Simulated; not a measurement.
# Ag2InLa, PBE: a self-consistent calculation at fixed positions

Program: an electronic-structure code (development build), plane waves with its own PAW datasets. The cell is strained, with displaced atoms. It was generated, and needn't be a real material.

## Input

Lengths are in Å, energies in eV and positions fractional. Keys for the starting density, mixing and convergence are left out.

```yaml
crystal:
  lattice:
    - [0.018399, 3.612193, 3.595276]
    - [3.600203, 0.013353, 3.600322]
    - [3.615785, 3.632822, -0.00223]
  atoms:
    - { symbol: Ag, position: [0.255618, 0.239525, 0.251367] }
    - { symbol: Ag, position: [0.731904, 0.760578, 0.758103] }
    - { symbol: In, position: [0.993814, 0.000117, 0.994337] }
    - { symbol: La, position: [0.500245, 0.502426, 0.505817] }
kpoints:
  mp_grid: { grid: [4, 4, 4], shift: [0.5, 0.5, 0.5] }
magnetization:
  spin_polarized: false
scf:
  occupations: { method: fermi_dirac }
  lower_state_search: "off"
hamiltonian:
  pseudopotentials: { kind: paw }
  xc: pbe
basis:
  ecutwfc: 420
```

## Result

- Free energy: -27030.5449 eV per cell, -6757.6362 eV per atom (its zero depends on the PAW datasets)
- Energy extrapolated to zero smearing: -27030.5139 eV per cell
- Valence electrons: 62
- k-points at the start of the run: 32
- Spin: not polarised

Electrons near each atom are the smooth valence density's integral over a sphere (radii in Å: Ag 1.40, In 1.40, La 1.40). The spheres may overlap, only waves up to 11 Å⁻¹ are summed, and the values aren't ionic charges.

| Atom | Electrons |
|---|---|
| Ag 1 | 18.09 |
| Ag 2 | 18.09 |
| In 3 | 11.42 |
| La 4 | 8.23 |

Long-wave Fourier components of the smooth valence density, as the integral over the cell of the density times exp(-iG·r), in electrons:

| h k l | d, Å | Re | Im |
|---|---|---|---|
| 0 0 1 | 4.177 | 4.00 | 0.55 |
| 1 1 1 | 4.173 | 2.95 | 1.04 |
| 0 1 0 | 4.153 | 5.38 | 0.09 |
| 1 0 0 | 4.145 | 1.11 | 0.29 |
| 1 0 1 | 3.616 | -14.4 | 0.18 |
| 1 1 0 | 3.599 | -14.4 | -0.86 |
| 0 1 1 | 3.599 | -14.3 | 0.88 |
| 1 1 2 | 2.563 | 31.4 | -0.01 |
| 0 1 -1 | 2.553 | 31.3 | 0.48 |
| 2 1 1 | 2.548 | 31.2 | 1.63 |
| 1 2 1 | 2.546 | 31.1 | 0.47 |
| 1 0 -1 | 2.544 | 31.1 | 1.63 |
| 1 -1 0 | 2.539 | 30.9 | 1.15 |
| 1 0 2 | 2.185 | 3.98 | 0.72 |

This state isn't known to be the ground state.
